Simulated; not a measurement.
# Pd4Hg2Se6, PBE: a self-consistent calculation at fixed positions

Program: an electronic-structure code (development build), plane waves with its own PAW datasets. The cell is a known structure type with other elements put in, then strained and with its atoms displaced. It was generated, and needn't be a real material.

## Input

Lengths are in Å, energies in eV and positions fractional. Keys for the starting density, mixing and convergence are left out.

```yaml
crystal:
  lattice:
    - [7.452038, -0.090012, -0.067291]
    - [-0.090012, 7.389212, -0.030589]
    - [-0.048497, -0.022045, 5.319393]
  atoms:
    - { symbol: Pd, position: [0.00135, 0.018614, 0.004402] }
    - { symbol: Pd, position: [0.483191, 0.01579, 0.022588] }
    - { symbol: Pd, position: [0.989052, 0.487628, 0.030277] }
    - { symbol: Pd, position: [0.502118, 0.49159, 0.0129] }
    - { symbol: Hg, position: [0.341239, 0.657579, 0.340916] }
    - { symbol: Hg, position: [0.636593, 0.319635, 0.688792] }
    - { symbol: Se, position: [0.811918, 0.194944, 0.243209] }
    - { symbol: Se, position: [0.792833, 0.636104, 0.25117] }
    - { symbol: Se, position: [0.346037, 0.197175, 0.247634] }
    - { symbol: Se, position: [0.175445, 0.811952, 0.757624] }
    - { symbol: Se, position: [0.661471, 0.823878, 0.757366] }
    - { symbol: Se, position: [0.186286, 0.375944, 0.748593] }
kpoints:
  mp_grid: { grid: [3, 3, 4], shift: [0.0, 0.5, 0.0] }
magnetization:
  spin_polarized: false
scf:
  occupations: { method: fermi_dirac }
  lower_state_search: "off"
hamiltonian:
  pseudopotentials: { kind: paw }
  xc: pbe
basis:
  ecutwfc: 420
```

## Result

- Free energy: -88329.1149 eV per cell, -7360.7596 eV per atom (its zero depends on the PAW datasets)
- Energy extrapolated to zero smearing: -88328.9583 eV per cell
- Valence electrons: 208
- k-points at the start of the run: 19
- Spin: not polarised

Electrons near each atom are the smooth valence density's integral over a sphere (radii in Å: Pd 1.40, Hg 1.40, Se 1.40). The spheres may overlap, only waves up to 11 Å⁻¹ are summed, and the values aren't ionic charges.

| Atom | Electrons |
|---|---|
| Pd 1 | 17.16 |
| Pd 2 | 17.49 |
| Pd 3 | 17.45 |
| Pd 4 | 17.33 |
| Hg 5 | 18.53 |
| Hg 6 | 18.59 |
| Se 7 | 14.91 |
| Se 8 | 15.02 |
| Se 9 | 15.20 |
| Se 10 | 14.83 |
| Se 11 | 14.79 |
| Se 12 | 14.92 |

Long-wave Fourier components of the smooth valence density, as its integral over the cell times exp(-iG·r), in electrons:

| h k l | d, Å | Re | Im |
|---|---|---|---|
| 1 0 0 | 7.449 | -16.0 | -0.54 |
| 0 1 0 | 7.387 | -16.0 | -7.22 |
| 0 0 1 | 5.319 | 47.7 | -5.30 |
| 1 -1 0 | 5.311 | -4.55 | -1.51 |
| 1 1 0 | 5.183 | 8.36 | 3.27 |
| 1 0 -1 | 4.367 | 4.08 | 1.74 |
| 0 1 -1 | 4.334 | 13.6 | -10.2 |
| 0 1 1 | 4.299 | 2.45 | -2.34 |
| 1 0 1 | 4.292 | 12.6 | 3.33 |
| 1 -1 -1 | 3.771 | 6.60 | -4.40 |
| 1 1 -1 | 3.747 | -1.19 | -7.66 |
| 1 -1 1 | 3.745 | 4.16 | -3.65 |
| 2 0 0 | 3.725 | 0.47 | -0.38 |
| 0 2 0 | 3.694 | 1.04 | -1.22 |

This state isn't known to be the ground state.
